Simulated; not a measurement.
# Rb2Li2Cr2O8, r2SCAN: a self-consistent calculation at fixed positions

Program: an electronic-structure code (development build), plane waves with its own PAW datasets. The cell matches entry 2100906 of the Crystallography Open Database, at 0.990 times its volume per atom.

## Input

Lengths are in Å, energies in eV and positions fractional. Keys for the starting density, mixing and convergence are left out.

```yaml
crystal:
  lattice:
    - [5.44417701, 0.0, 0.0]
    - [-2.7220885, 4.7147988, 0.0]
    - [0.0, 0.0, 9.11548363]
  atoms:
    - { symbol: Rb, position: [0.0, 0.0, 0.0] }
    - { symbol: Rb, position: [0.0, 0.0, 0.5] }
    - { symbol: Li, position: [0.3333, 0.6667, 0.18] }
    - { symbol: Li, position: [0.6666, 0.3333, 0.68] }
    - { symbol: Cr, position: [0.3333, 0.6667, 0.792] }
    - { symbol: Cr, position: [0.6666, 0.3333, 0.292] }
    - { symbol: O, position: [0.3333, 0.6667, 0.969] }
    - { symbol: O, position: [0.6666, 0.3333, 0.469] }
    - { symbol: O, position: [0.409, 0.368, 0.2345] }
    - { symbol: O, position: [0.041, 0.409, 0.7345] }
    - { symbol: O, position: [0.632, 0.041, 0.2345] }
    - { symbol: O, position: [0.591, 0.632, 0.7345] }
    - { symbol: O, position: [0.959, 0.591, 0.2345] }
    - { symbol: O, position: [0.368, 0.959, 0.7345] }
kpoints:
  mp_grid: { grid: [4, 4, 2], shift: [0.0, 0.0, 0.0] }
magnetization:
  spin_polarized: false
scf:
  occupations: { method: fermi_dirac }
  lower_state_search: "off"
hamiltonian:
  pseudopotentials: { kind: paw }
  xc: r2scan
basis:
  ecutwfc: 500
```

## Result

- Free energy: -18289.3270 eV per cell, -1306.3805 eV per atom (its zero depends on the PAW datasets)
- Energy extrapolated to zero smearing: -18289.3270 eV per cell
- Valence electrons: 100
- k-points at the start of the run: 20
- Spin: not polarised

Electrons near each atom are the smooth valence density's integral over a sphere (radii in Å: Rb 1.40, Li 1.40, Cr 1.40, O 0.95). The spheres may overlap, only waves up to 11 Å⁻¹ are summed, and the values aren't ionic charges.

| Atom | Electrons |
|---|---|
| Rb 1 | 7.45 |
| Rb 2 | 7.45 |
| Li 3 | 3.70 |
| Li 4 | 3.70 |
| Cr 5 | 17.69 |
| Cr 6 | 17.69 |
| O 7 | 5.78 |
| O 8 | 5.78 |
| O 9 | 5.80 |
| O 10 | 5.80 |
| O 11 | 5.80 |
| O 12 | 5.80 |
| O 13 | 5.80 |
| O 14 | 5.80 |

Long-wave Fourier components of the smooth valence density, as the integral over the cell of the density times exp(-iG·r), in electrons:

| h k l | d, Å | Re | Im |
|---|---|---|---|
| 0 1 0 | 4.715 | -12.5 | 0.00 |
| 1 0 0 | 4.715 | -12.5 | -0.01 |
| 1 -1 0 | 4.715 | -12.5 | -0.01 |
| 0 0 2 | 4.558 | -31.8 | 5.59 |
| 0 1 1 | 4.188 | -21.2 | 15.1 |
| 0 1 -1 | 4.188 | 21.2 | 15.1 |
| 1 0 1 | 4.188 | 21.2 | -15.1 |
| 1 0 -1 | 4.188 | -21.2 | -15.1 |
| 1 -1 1 | 4.188 | -21.2 | 15.1 |
| 1 -1 -1 | 4.188 | 21.2 | 15.1 |
| 0 1 2 | 3.277 | 19.5 | -4.13 |
| 0 1 -2 | 3.277 | 19.5 | 4.13 |
| 1 0 2 | 3.277 | 19.5 | -4.13 |
| 1 0 -2 | 3.277 | 19.5 | 4.14 |

This state isn't known to be the ground state. Spin polarisation was switched off, and a magnetic state may lie much lower.
